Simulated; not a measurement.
# Ga2ZnS4, a composed functional: a self-consistent calculation at fixed positions

Program: an electronic-structure code (development build), plane waves with its own PAW datasets. The cell is a known structure type with other elements put in, then strained and with its atoms displaced. It was generated, and needn't be a real material.

## Input

Lengths are in Å, energies in eV and positions fractional. Keys for the starting density, mixing and convergence are left out.

```yaml
crystal:
  lattice:
    - [0.006532, 5.48773, 0.011286]
    - [5.412615, 0.006532, -0.011122]
    - [2.719621, 2.736936, -4.893327]
  atoms:
    - { symbol: Ga, position: [0.55358, 0.517891, 0.995265] }
    - { symbol: Ga, position: [0.737358, 0.281543, 0.487044] }
    - { symbol: Zn, position: [0.010298, 0.959539, 0.001643] }
    - { symbol: S, position: [0.349294, 0.381911, 0.747544] }
    - { symbol: S, position: [0.565628, 0.120423, 0.29586] }
    - { symbol: S, position: [0.869872, 0.844406, 0.732938] }
    - { symbol: S, position: [0.150272, 0.574594, 0.296653] }
kpoints:
  mp_grid: { grid: [4, 4, 4], shift: [0.5, 0.5, 0.5] }
magnetization:
  spin_polarized: false
scf:
  occupations: { method: fermi_dirac }
  lower_state_search: "off"
hamiltonian:
  pseudopotentials: { kind: paw }
  xc: { exchange: { b88: 0.28, rpw86: 0.72 }, correlation: pbesol }
basis:
  ecutwfc: 420
```

## Result

- Free energy: -14642.4481 eV per cell, -2091.7783 eV per atom (its zero depends on the PAW datasets)
- Energy extrapolated to zero smearing: -14642.4481 eV per cell
- Valence electrons: 62
- k-points at the start of the run: 32
- Spin: not polarised

Electrons near each atom are the smooth valence density's integral over a sphere (radii in Å: Ga 1.40, Zn 1.40, S 1.32). The spheres may overlap, only waves up to 11 Å⁻¹ are summed, and the values aren't ionic charges.

| Atom | Electrons |
|---|---|
| Ga 1 | 12.72 |
| Ga 2 | 12.30 |
| Zn 3 | 11.17 |
| S 4 | 5.34 |
| S 5 | 5.44 |
| S 6 | 5.62 |
| S 7 | 5.38 |

Long-wave Fourier components of the smooth valence density, as its integral over the cell times exp(-iG·r), in electrons:

| h k l | d, Å | Re | Im |
|---|---|---|---|
| 0 0 1 | 4.893 | 7.14 | -0.32 |
| 1 0 0 | 4.795 | -2.06 | 11.6 |
| 1 0 1 | 4.778 | 0.24 | -6.17 |
| 0 1 1 | 4.745 | -1.40 | 13.9 |
| 0 1 0 | 4.728 | -4.64 | -7.23 |
| 1 1 1 | 3.858 | 8.50 | -3.88 |
| 1 -1 0 | 3.849 | 9.49 | -7.40 |
| 1 -1 -1 | 3.034 | 26.7 | -13.3 |
| 1 1 2 | 3.030 | 25.8 | -11.9 |
| 1 1 0 | 3.030 | 23.1 | 7.18 |
| 1 -1 1 | 3.017 | 26.6 | 8.69 |
| 1 0 -1 | 2.809 | 0.77 | -6.71 |
| 0 1 2 | 2.799 | 0.22 | -6.52 |
| 1 0 2 | 2.799 | -1.20 | 10.4 |

This state isn't known to be the ground state.
